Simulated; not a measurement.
# K2SnCl6, r2SCAN: a self-consistent calculation at fixed positions

Program: an electronic-structure code (development build), plane waves with its own PAW datasets. The cell is strained, with displaced atoms. It was generated, and needn't be a real material.

## Input

Lengths are in Å, energies in eV and positions fractional. Keys for the starting density, mixing and convergence are left out.

```yaml
crystal:
  lattice:
    - [-0.011451, 4.849602, 4.849664]
    - [4.847091, -0.010638, 4.848851]
    - [4.841776, 4.843474, -0.005323]
  atoms:
    - { symbol: K, position: [0.259319, 0.227534, 0.265485] }
    - { symbol: K, position: [0.752653, 0.740902, 0.740977] }
    - { symbol: Sn, position: [0.951125, 0.026731, 0.02075] }
    - { symbol: Cl, position: [0.743811, 0.261323, 0.224954] }
    - { symbol: Cl, position: [0.243965, 0.794113, 0.24815] }
    - { symbol: Cl, position: [0.270336, 0.752399, 0.7294] }
    - { symbol: Cl, position: [0.817299, 0.241164, 0.738525] }
    - { symbol: Cl, position: [0.293203, 0.25638, 0.730817] }
    - { symbol: Cl, position: [0.767001, 0.764189, 0.283659] }
kpoints:
  mp_grid: { grid: [3, 3, 3], shift: [0.5, 0.5, 0.5] }
magnetization:
  spin_polarized: false
scf:
  occupations: { method: methfessel_paxton, width: 0.0102 }
  lower_state_search: "off"
hamiltonian:
  pseudopotentials: { kind: paw }
  xc: r2scan
basis:
  ecutwfc: 500
```

## Result

- Free energy: -15637.3025 eV per cell, -1737.4781 eV per atom (its zero depends on the PAW datasets)
- Energy extrapolated to zero smearing: -15637.3025 eV per cell
- Valence electrons: 74
- k-points at the start of the run: 14
- Spin: not polarised

Electrons near each atom are the smooth valence density's integral over a sphere (radii in Å: K 1.40, Sn 1.40, Cl 1.28). The spheres may overlap, only waves up to 11 Å⁻¹ are summed, and the values aren't ionic charges.

| Atom | Electrons |
|---|---|
| K 1 | 7.81 |
| K 2 | 7.81 |
| Sn 3 | 12.82 |
| Cl 4 | 6.43 |
| Cl 5 | 6.23 |
| Cl 6 | 6.21 |
| Cl 7 | 6.47 |
| Cl 8 | 6.21 |
| Cl 9 | 6.37 |

Long-wave Fourier components of the smooth valence density, as the integral over the cell of the density times exp(-iG·r), in electrons:

| h k l | d, Å | Re | Im |
|---|---|---|---|
| 1 0 0 | 5.609 | 11.2 | 2.73 |
| 0 1 0 | 5.608 | 13.8 | -1.98 |
| 0 0 1 | 5.599 | 8.09 | -1.17 |
| 1 1 1 | 5.591 | 14.6 | -0.46 |
| 1 1 0 | 4.852 | 7.61 | -0.77 |
| 1 0 1 | 4.852 | 7.87 | 2.81 |
| 0 1 1 | 4.850 | 7.04 | -7.29 |
| 1 -1 0 | 3.436 | 11.2 | 2.16 |
| 0 1 -1 | 3.432 | 11.6 | 0.90 |
| 1 0 -1 | 3.432 | 10.8 | 4.57 |
| 2 1 1 | 3.429 | 13.3 | 10.4 |
| 1 2 1 | 3.428 | 11.4 | 0.02 |
| 1 1 2 | 3.424 | 11.1 | -3.35 |
| 1 -1 1 | 2.929 | 2.33 | 2.93 |

This state isn't known to be the ground state.
